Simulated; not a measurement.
# Te2O4La4, PBE: a self-consistent calculation at fixed positions

Program: an electronic-structure code (development build), plane waves with its own PAW datasets. The cell is strained, with displaced atoms. It was generated, and needn't be a real material.

## Input

Lengths are in Å, energies in eV and positions fractional. Keys for the starting density, mixing and convergence are left out.

```yaml
crystal:
  lattice:
    - [-2.022798, 1.920865, 6.526503]
    - [4.268411, 0.068042, 0.048728]
    - [0.136084, 8.266261, -0.140642]
  atoms:
    - { symbol: Te, position: [0.978186, 0.980085, 0.973415] }
    - { symbol: Te, position: [0.95514, 0.055347, 0.515921] }
    - { symbol: O, position: [0.492902, 0.748304, 0.879599] }
    - { symbol: O, position: [0.502144, 0.776603, 0.373071] }
    - { symbol: O, position: [0.501131, 0.271201, 0.607741] }
    - { symbol: O, position: [0.526457, 0.26204, 0.099793] }
    - { symbol: La, position: [0.691606, 0.361571, 0.345527] }
    - { symbol: La, position: [0.71348, 0.308722, 0.8238] }
    - { symbol: La, position: [0.307187, 0.616644, 0.188494] }
    - { symbol: La, position: [0.330373, 0.676454, 0.635075] }
kpoints:
  mp_grid: { grid: [3, 5, 3], shift: [0.0, 0.0, 0.5] }
magnetization:
  spin_polarized: false
scf:
  occupations: { method: fermi_dirac }
  lower_state_search: "off"
hamiltonian:
  pseudopotentials: { kind: paw }
  xc: pbe
basis:
  ecutwfc: 420
```

## Result

- Free energy: -41247.6934 eV per cell, -4124.7693 eV per atom (its zero depends on the PAW datasets)
- Energy extrapolated to zero smearing: -41247.6932 eV per cell
- Valence electrons: 100
- k-points at the start of the run: 23
- Spin: not polarised

Electrons near each atom are the smooth valence density's integral over a sphere (radii in Å: Te 1.40, O 0.95, La 1.40). The spheres may overlap, only waves up to 11 Å⁻¹ are summed, and the values aren't ionic charges.

| Atom | Electrons |
|---|---|
| Te 1 | 14.18 |
| Te 2 | 14.26 |
| O 3 | 5.58 |
| O 4 | 5.75 |
| O 5 | 5.70 |
| O 6 | 5.61 |
| La 7 | 8.29 |
| La 8 | 8.24 |
| La 9 | 8.16 |
| La 10 | 8.31 |

Long-wave Fourier components of the smooth valence density, as the integral over the cell of the density times exp(-iG·r), in electrons:

| h k l | d, Å | Re | Im |
|---|---|---|---|
| 0 0 1 | 7.960 | -3.29 | 3.10 |
| 1 0 0 | 6.582 | -7.53 | 7.60 |
| 1 0 1 | 5.913 | -0.07 | 3.52 |
| 1 0 -1 | 4.511 | 3.80 | -3.86 |
| 0 1 0 | 4.087 | 9.35 | -3.47 |
| 1 -1 0 | 4.030 | 7.07 | 8.95 |
| 0 0 2 | 3.980 | 14.8 | 2.23 |
| 1 0 2 | 3.902 | 4.94 | 6.36 |
| 0 1 1 | 3.805 | 2.54 | 8.69 |
| 1 -1 1 | 3.684 | 2.05 | -4.63 |
| 1 -1 -1 | 3.513 | 2.54 | -7.41 |
| 0 1 -1 | 3.487 | 0.06 | -1.39 |
| 2 0 1 | 3.379 | -1.64 | -1.01 |
| 2 0 0 | 3.291 | 23.8 | 8.74 |

This state isn't known to be the ground state.
